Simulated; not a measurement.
# O8Cr4BaY, r2SCAN +U: a self-consistent calculation at fixed positions

Program: an electronic-structure code (development build), plane waves with its own PAW datasets. The cell is a known structure type with other elements put in, at an estimated volume. It was generated, and needn't be a real material.

## Input

Lengths are in Å, energies in eV and positions fractional. Keys for the starting density, mixing and convergence are left out.

```yaml
crystal:
  lattice:
    - [5.46192498, 0.0, 0.0]
    - [-2.73096199, 4.73016699, 0.0]
    - [0.0, 0.0, 8.11872536]
  atoms:
    - { symbol: O, position: [0.3333, 0.6667, 0.0] }
    - { symbol: O, position: [0.6667, 0.3333, 0.0] }
    - { symbol: O, position: [0.346, 0.0, 0.28] }
    - { symbol: O, position: [0.0, 0.346, 0.28] }
    - { symbol: O, position: [0.654, 0.654, 0.28] }
    - { symbol: O, position: [0.0, 0.654, 0.72] }
    - { symbol: O, position: [0.654, 0.0, 0.72] }
    - { symbol: O, position: [0.346, 0.346, 0.72] }
    - { symbol: Cr, position: [0.3333, 0.6667, 0.225] }
    - { symbol: Cr, position: [0.3333, 0.6667, 0.775] }
    - { symbol: Cr, position: [0.6667, 0.3333, 0.775] }
    - { symbol: Cr, position: [0.6667, 0.3333, 0.225] }
    - { symbol: Ba, position: [0.0, 0.0, 0.0] }
    - { symbol: "Y", position: [0.0, 0.0, 0.5] }
kpoints:
  mp_grid: { grid: [4, 4, 3], shift: [0.0, 0.0, 0.0] }
magnetization:
  spin_polarized: false
scf:
  occupations: { method: fermi_dirac }
  lower_state_search: "off"
hamiltonian:
  pseudopotentials: { kind: paw }
  xc: r2scan
  hubbard:
    projectors: all-electron-ortho-atomic
    sites: [{ species: Cr, l: d, u_eff: 1.61 }]
basis:
  ecutwfc: 500
```

## Result

- Free energy: -27902.7955 eV per cell, -1993.0568 eV per atom (its zero depends on the PAW datasets)
- Energy extrapolated to zero smearing: -27902.5930 eV per cell
- Valence electrons: 125
- k-points at the start of the run: 17
- Spin: not polarised

Electrons near each atom are the smooth valence density's integral over a sphere (radii in Å: O 0.95, Cr 1.40, Ba 1.40, Y 1.40). The spheres may overlap, only waves up to 11 Å⁻¹ are summed, and the values aren't ionic charges.

| Atom | Electrons |
|---|---|
| O 1 | 5.74 |
| O 2 | 5.74 |
| O 3 | 5.77 |
| O 4 | 5.77 |
| O 5 | 5.77 |
| O 6 | 5.77 |
| O 7 | 5.77 |
| O 8 | 5.77 |
| Cr 9 | 14.66 |
| Cr 10 | 14.66 |
| Cr 11 | 14.66 |
| Cr 12 | 14.66 |
| Ba 13 | 7.32 |
| Y 14 | 8.54 |

Eigenvalues of the Hubbard occupation matrices (for one spin):

- Cr 9 3d: 0.23 0.27 0.27 0.77 0.77
- Cr 10 3d: 0.23 0.27 0.27 0.77 0.77
- Cr 11 3d: 0.23 0.27 0.27 0.77 0.77
- Cr 12 3d: 0.23 0.27 0.27 0.77 0.77

Long-wave Fourier components of the smooth valence density, as its integral over the cell times exp(-iG·r), in electrons:

| h k l | d, Å | Re | Im |
|---|---|---|---|
| 0 0 1 | 8.119 | 12.2 | 0.00 |
| 0 1 0 | 4.730 | -16.3 | 0.00 |
| 1 0 0 | 4.730 | -16.3 | 0.00 |
| 1 -1 0 | 4.730 | -16.4 | 0.00 |
| 1 0 1 | 4.087 | -9.97 | 0.00 |
| 1 0 -1 | 4.087 | -9.97 | 0.00 |
| 0 1 1 | 4.087 | -9.97 | 0.00 |
| 0 1 -1 | 4.087 | -9.97 | 0.00 |
| 1 -1 1 | 4.087 | -9.98 | 0.00 |
| 1 -1 -1 | 4.087 | -9.98 | 0.00 |
| 0 0 2 | 4.059 | -48.1 | 0.00 |
| 1 0 2 | 3.080 | 23.4 | 0.00 |
| 1 0 -2 | 3.080 | 23.4 | 0.00 |
| 0 1 2 | 3.080 | 23.4 | 0.00 |

This state isn't known to be the ground state.
